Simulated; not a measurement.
# Sr2In4P4Mg, r2SCAN with spin-orbit coupling: a self-consistent calculation at fixed positions

Program: an electronic-structure code (development build), plane waves with its own PAW datasets. The cell is a crystal's, with a point defect. It was generated, and needn't be a real material.

## Input

Lengths are in Å, energies in eV and positions fractional. Keys for the starting density, mixing and convergence are left out.

```yaml
crystal:
  lattice:
    - [2.107901, 3.642492, 0.034131]
    - [-2.150725, 3.667216, -0.01361]
    - [0.207681, 0.051541, 18.640031]
  atoms:
    - { symbol: Sr, position: [0.981408, 0.013175, 0.504626] }
    - { symbol: Sr, position: [0.002, 0.958497, 0.000654] }
    - { symbol: In, position: [0.651967, 0.669626, 0.328203] }
    - { symbol: In, position: [0.324377, 0.339897, 0.825746] }
    - { symbol: In, position: [0.625679, 0.708187, 0.175565] }
    - { symbol: In, position: [0.330363, 0.31492, 0.668382] }
    - { symbol: P, position: [0.292843, 0.30725, 0.391837] }
    - { symbol: P, position: [0.703322, 0.666192, 0.900971] }
    - { symbol: P, position: [0.32766, 0.331523, 0.118124] }
    - { symbol: P, position: [0.653872, 0.663926, 0.604911] }
    - { symbol: Mg, position: [0.827171, 0.925472, 0.754108] }
kpoints:
  mp_grid: { grid: [5, 5, 1], shift: [0.0, 0.5, 0.5] }
magnetization:
  noncollinear: true
  spin_orbit: true
scf:
  occupations: { method: gaussian, width: 0.0184 }
hamiltonian:
  pseudopotentials: { kind: paw_fr }
  xc: r2scan
total_charge: 1
basis:
  ecutwfc: 500
```

## Result

- Free energy: -34484.2017 eV per cell, -3134.9274 eV per atom (its zero depends on the PAW datasets)
- Energy extrapolated to zero smearing: -34484.2008 eV per cell
- Valence electrons: 101
- k-points at the start of the run: 13
- Spin: spinor wavefunctions, with every site's spin moment under 0.01 μB

Electrons near each atom are the smooth valence density's integral over a sphere (radii in Å: Sr 1.40, In 1.40, P 1.39, Mg 1.40). The spheres may overlap, only waves up to 11 Å⁻¹ are summed, and the values aren't ionic charges.

| Atom | Electrons |
|---|---|
| Sr 1 | 7.99 |
| Sr 2 | 7.98 |
| In 3 | 11.34 |
| In 4 | 11.51 |
| In 5 | 11.37 |
| In 6 | 11.49 |
| P 7 | 4.37 |
| P 8 | 4.37 |
| P 9 | 4.39 |
| P 10 | 4.40 |
| Mg 11 | 9.18 |

Long-wave Fourier components of the smooth valence density, as its integral over the cell times exp(-iG·r), in electrons:

| h k l | d, Å | Re | Im |
|---|---|---|---|
| 0 0 1 | 18.636 | -0.52 | 9.33 |
| 0 0 2 | 9.318 | -14.9 | -0.41 |
| 0 0 3 | 6.212 | -0.70 | -6.67 |
| 0 0 4 | 4.659 | -4.81 | -0.79 |
| 0 0 5 | 3.727 | 3.38 | 9.21 |
| 0 1 0 | 3.698 | -1.69 | 4.83 |
| 1 0 0 | 3.660 | -8.79 | 5.01 |
| 1 1 0 | 3.655 | -13.2 | 7.77 |
| 0 1 -1 | 3.639 | -18.4 | -2.42 |
| 0 1 1 | 3.616 | 19.0 | 8.46 |
| 1 0 1 | 3.607 | 13.0 | 6.03 |
| 1 1 1 | 3.590 | -28.8 | 2.05 |
| 1 1 -1 | 3.582 | 29.2 | 2.96 |
| 1 0 -1 | 3.577 | -12.6 | -6.63 |

This state isn't known to be the ground state.
